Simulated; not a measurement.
# In2O2Ni, a composed functional: a self-consistent calculation at fixed positions

Program: an electronic-structure code (development build), plane waves with its own PAW datasets. The cell is a known structure type with other elements put in, at an estimated volume. It was generated, and needn't be a real material.

## Input

Lengths are in Å, energies in eV and positions fractional. Keys for the starting density, mixing and convergence are left out.

```yaml
crystal:
  lattice:
    - [0.0, 3.67552257, 0.0]
    - [3.67552257, 0.0, 0.0]
    - [1.83776078, 1.83776078, -5.79913764]
  atoms:
    - { symbol: In, position: [0.3451, 0.3451, 0.3098], spin: 0.0 }
    - { symbol: In, position: [0.6549, 0.6549, 0.6902], spin: 0.0 }
    - { symbol: O, position: [0.1273, 0.1273, 0.7454], spin: 0.0 }
    - { symbol: O, position: [0.8727, 0.8727, 0.2546], spin: 0.0 }
    - { symbol: Ni, position: [0.0, 0.0, 0.0], spin: 2.0 }
kpoints:
  mp_grid: { grid: [5, 5, 3], shift: [0, 0, 0] }
magnetization:
  spin_polarized: true
scf:
  occupations: { method: fermi_dirac }
hamiltonian:
  pseudopotentials: { kind: paw }
  xc:
    exchange: pbe
    correlation: pbe
    exx: { coeff: 0.242, omega: 0.158 }
basis:
  ecutwfc: 420
```

## Result

- Free energy: -18169.4977 eV per cell, -3633.8995 eV per atom (its zero depends on the PAW datasets)
- Energy extrapolated to zero smearing: -18169.4898 eV per cell
- Valence electrons: 56
- k-points at the start of the run: 24
- Spin: collinear
- Total spin moment of the cell: about 2.0 μB

Electrons near each atom are the smooth valence density's integral over a sphere (radii in Å: In 1.40, O 0.95, Ni 1.38). The spheres may overlap, only waves up to 11 Å⁻¹ are summed, and the values aren't ionic charges. The spin moments are the program's own, from other spheres that don't overlap.

| Atom | Electrons | Spin moment, μB |
|---|---|---|
| In 1 | 11.35 | 0.03 |
| In 2 | 11.35 | 0.03 |
| O 3 | 6.02 | 0.23 |
| O 4 | 6.02 | 0.23 |
| Ni 5 | 20.71 | 1.15 |

Long-wave Fourier components of the smooth valence density, as its integral over the cell times exp(-iG·r), in electrons:

| h k l | d, Å | Re | Im |
|---|---|---|---|
| 0 0 1 | 5.799 | 8.19 | 0.00 |
| 0 1 1 | 3.504 | 11.6 | 0.00 |
| 1 0 1 | 3.504 | 11.6 | 0.00 |
| 0 1 0 | 3.504 | 11.6 | 0.00 |
| 1 0 0 | 3.504 | 11.6 | 0.00 |
| 0 0 2 | 2.900 | -6.16 | 0.00 |
| 0 1 2 | 2.664 | 19.8 | 0.00 |
| 0 1 -1 | 2.664 | 19.8 | 0.00 |
| 1 0 2 | 2.664 | 19.8 | 0.00 |
| 1 0 -1 | 2.664 | 19.8 | 0.00 |
| 1 1 1 | 2.599 | 33.8 | 0.00 |
| 1 -1 0 | 2.599 | 33.8 | 0.00 |
| 1 -1 1 | 2.372 | 7.17 | 0.00 |
| 1 -1 -1 | 2.372 | 7.17 | 0.00 |

This state isn't known to be the ground state.
